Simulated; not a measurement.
# O7W2Co2, a composed functional: a self-consistent calculation at fixed positions

Program: an electronic-structure code (development build), plane waves with its own PAW datasets. The cell is a crystal's, with a point defect. It was generated, and needn't be a real material.

## Input

Lengths are in Å, energies in eV and positions fractional. Keys for the starting density, mixing and convergence are left out.

```yaml
crystal:
  lattice:
    - [4.641836, -0.006058, 0.010208]
    - [-0.007378, 5.772443, 0.147546]
    - [0.010824, 0.128457, 4.924403]
  atoms:
    - { symbol: O, position: [0.25488, 0.364562, 0.385865] }
    - { symbol: O, position: [0.73191, 0.383256, 0.112722] }
    - { symbol: O, position: [0.743583, 0.612567, 0.60954] }
    - { symbol: O, position: [0.251104, 0.619229, 0.884202] }
    - { symbol: W, position: [0.005629, 0.171509, 0.267293] }
    - { symbol: W, position: [0.99715, 0.815592, 0.756745] }
    - { symbol: O, position: [0.790833, 0.113099, 0.558562] }
    - { symbol: O, position: [0.783253, 0.888348, 0.062066] }
    - { symbol: O, position: [0.226802, 0.88877, 0.435617] }
    - { symbol: Co, position: [0.473689, 0.665682, 0.252739] }
    - { symbol: Co, position: [0.504267, 0.319431, 0.751672] }
kpoints:
  mp_grid: { grid: [4, 3, 4], shift: [0.0, 0.0, 0.5] }
magnetization:
  spin_polarized: false
scf:
  occupations: { method: gaussian, width: 0.0613 }
  lower_state_search: "off"
hamiltonian:
  pseudopotentials: { kind: paw }
  xc: { exchange: r2scan, correlation: pbe }
total_charge: -1
basis:
  ecutwfc: 500
```

## Result

- Free energy: -35018.1224 eV per cell, -3183.4657 eV per atom (its zero depends on the PAW datasets)
- Energy extrapolated to zero smearing: -35018.1130 eV per cell
- Valence electrons: 105
- k-points at the start of the run: 24
- Spin: not polarised

Electrons near each atom are the smooth valence density's integral over a sphere (radii in Å: O 0.95, W 1.40, Co 1.39). The spheres may overlap, only waves up to 11 Å⁻¹ are summed, and the values aren't ionic charges.

| Atom | Electrons |
|---|---|
| O 1 | 5.91 |
| O 2 | 5.76 |
| O 3 | 5.79 |
| O 4 | 5.88 |
| W 5 | 13.73 |
| W 6 | 13.75 |
| O 7 | 5.94 |
| O 8 | 5.83 |
| O 9 | 5.87 |
| Co 10 | 16.60 |
| Co 11 | 16.40 |

Long-wave Fourier components of the smooth valence density, as its integral over the cell times exp(-iG·r), in electrons:

| h k l | d, Å | Re | Im |
|---|---|---|---|
| 0 1 0 | 5.767 | -7.78 | 2.72 |
| 0 0 1 | 4.920 | -5.84 | -2.21 |
| 1 0 0 | 4.642 | -6.62 | 2.87 |
| 0 1 1 | 3.842 | -0.71 | 2.88 |
| 0 1 -1 | 3.651 | -7.23 | 5.42 |
| 1 -1 0 | 3.621 | 18.2 | 2.08 |
| 1 1 0 | 3.611 | 27.5 | 5.48 |
| 1 0 1 | 3.384 | -6.05 | 4.28 |
| 1 0 -1 | 3.369 | 3.04 | 4.42 |
| 1 1 1 | 2.962 | -33.3 | 4.02 |
| 1 -1 -1 | 2.957 | -35.2 | 2.79 |
| 0 2 0 | 2.883 | -19.4 | 2.20 |
| 1 -1 1 | 2.877 | 30.3 | -0.75 |
| 1 1 -1 | 2.862 | 33.7 | 7.49 |

This state isn't known to be the ground state.
